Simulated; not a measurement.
# Y2Cr2O8, PBE +U: a self-consistent calculation at fixed positions

Program: an electronic-structure code (development build), plane waves with its own PAW datasets. The cell matches entry 1008143 of the Crystallography Open Database, at 0.965 times its volume per atom.

## Input

Lengths are in Å, energies in eV and positions fractional. Keys for the starting density, mixing and convergence are left out.

```yaml
crystal:
  lattice:
    - [-3.51382322, 3.51382322, 3.08842927]
    - [3.51382322, -3.51382322, 3.08842927]
    - [3.51382322, 3.51382322, -3.08842927]
  atoms:
    - { symbol: "Y", position: [0.0, 0.0, 0.0] }
    - { symbol: "Y", position: [0.75, 0.25, 0.5] }
    - { symbol: Cr, position: [0.5, 0.5, 0.0], spin: 3.0 }
    - { symbol: Cr, position: [0.25, 0.75, 0.5], spin: 3.0 }
    - { symbol: O, position: [0.514, 0.332, 0.182] }
    - { symbol: O, position: [0.082, 0.4, 0.318] }
    - { symbol: O, position: [0.15, 0.332, 0.818] }
    - { symbol: O, position: [0.082, 0.764, 0.682] }
    - { symbol: O, position: [0.236, 0.918, 0.318] }
    - { symbol: O, position: [0.668, 0.486, 0.818] }
    - { symbol: O, position: [0.6, 0.918, 0.682] }
    - { symbol: O, position: [0.668, 0.85, 0.182] }
kpoints:
  mp_grid: { grid: [4, 4, 4], shift: [0.5, 0.5, 0.5] }
magnetization:
  spin_polarized: true
scf:
  occupations: { method: fermi_dirac }
hamiltonian:
  pseudopotentials: { kind: paw }
  xc: pbe
  hubbard:
    projectors: all-electron-ortho-atomic
    sites: [{ species: Cr, l: d, u: 6.49, j: 0.8 }]
basis:
  ecutwfc: 420
```

## Result

- Free energy: -18991.5437 eV per cell, -1582.6286 eV per atom (its zero depends on the PAW datasets)
- Energy extrapolated to zero smearing: -18991.5369 eV per cell
- Valence electrons: 98
- k-points at the start of the run: 32 (the crystal's symmetry wasn't imposed)
- Spin: collinear
- Total spin moment of the cell: about 2.0 μB

Electrons near each atom are the smooth valence density's integral over a sphere (radii in Å: Y 1.40, Cr 1.40, O 0.95). The spheres may overlap, only waves up to 11 Å⁻¹ are summed, and the values aren't ionic charges. The spin moments are the program's own, from other spheres that don't overlap.

| Atom | Electrons | Spin moment, μB |
|---|---|---|
| Y 1 | 8.95 | 0.01 |
| Y 2 | 8.95 | 0.01 |
| Cr 3 | 16.88 | 0.81 |
| Cr 4 | 16.88 | 0.81 |
| O 5 | 5.80 | -0.02 |
| O 6 | 5.80 | -0.02 |
| O 7 | 5.80 | -0.02 |
| O 8 | 5.80 | -0.02 |
| O 9 | 5.80 | -0.02 |
| O 10 | 5.80 | -0.02 |
| O 11 | 5.80 | -0.02 |
| O 12 | 5.80 | -0.02 |

Long-wave Fourier components of the smooth valence density, as its integral over the cell times exp(-iG·r), in electrons:

| h k l | d, Å | Re | Im |
|---|---|---|---|
| 0 1 0 | 4.639 | -5.76 | 5.76 |
| 0 1 -1 | 4.639 | -5.76 | -5.76 |
| 1 0 0 | 4.639 | -5.76 | -5.76 |
| 1 0 -1 | 4.639 | -5.76 | 5.76 |
| 1 -1 1 | 3.514 | 39.1 | 0.00 |
| 1 -1 -1 | 3.514 | 39.1 | 0.00 |
| 0 1 1 | 2.801 | -10.9 | -10.9 |
| 0 1 -2 | 2.801 | -10.9 | 10.9 |
| 1 0 1 | 2.801 | -10.9 | 10.9 |
| 1 0 -2 | 2.801 | -10.9 | -10.9 |
| 1 -2 0 | 2.801 | -10.9 | 10.9 |
| 1 -2 1 | 2.801 | -10.9 | -10.9 |
| 2 -1 0 | 2.801 | -10.9 | 10.9 |
| 2 -1 -1 | 2.801 | -10.9 | -10.9 |

This state isn't known to be the ground state.
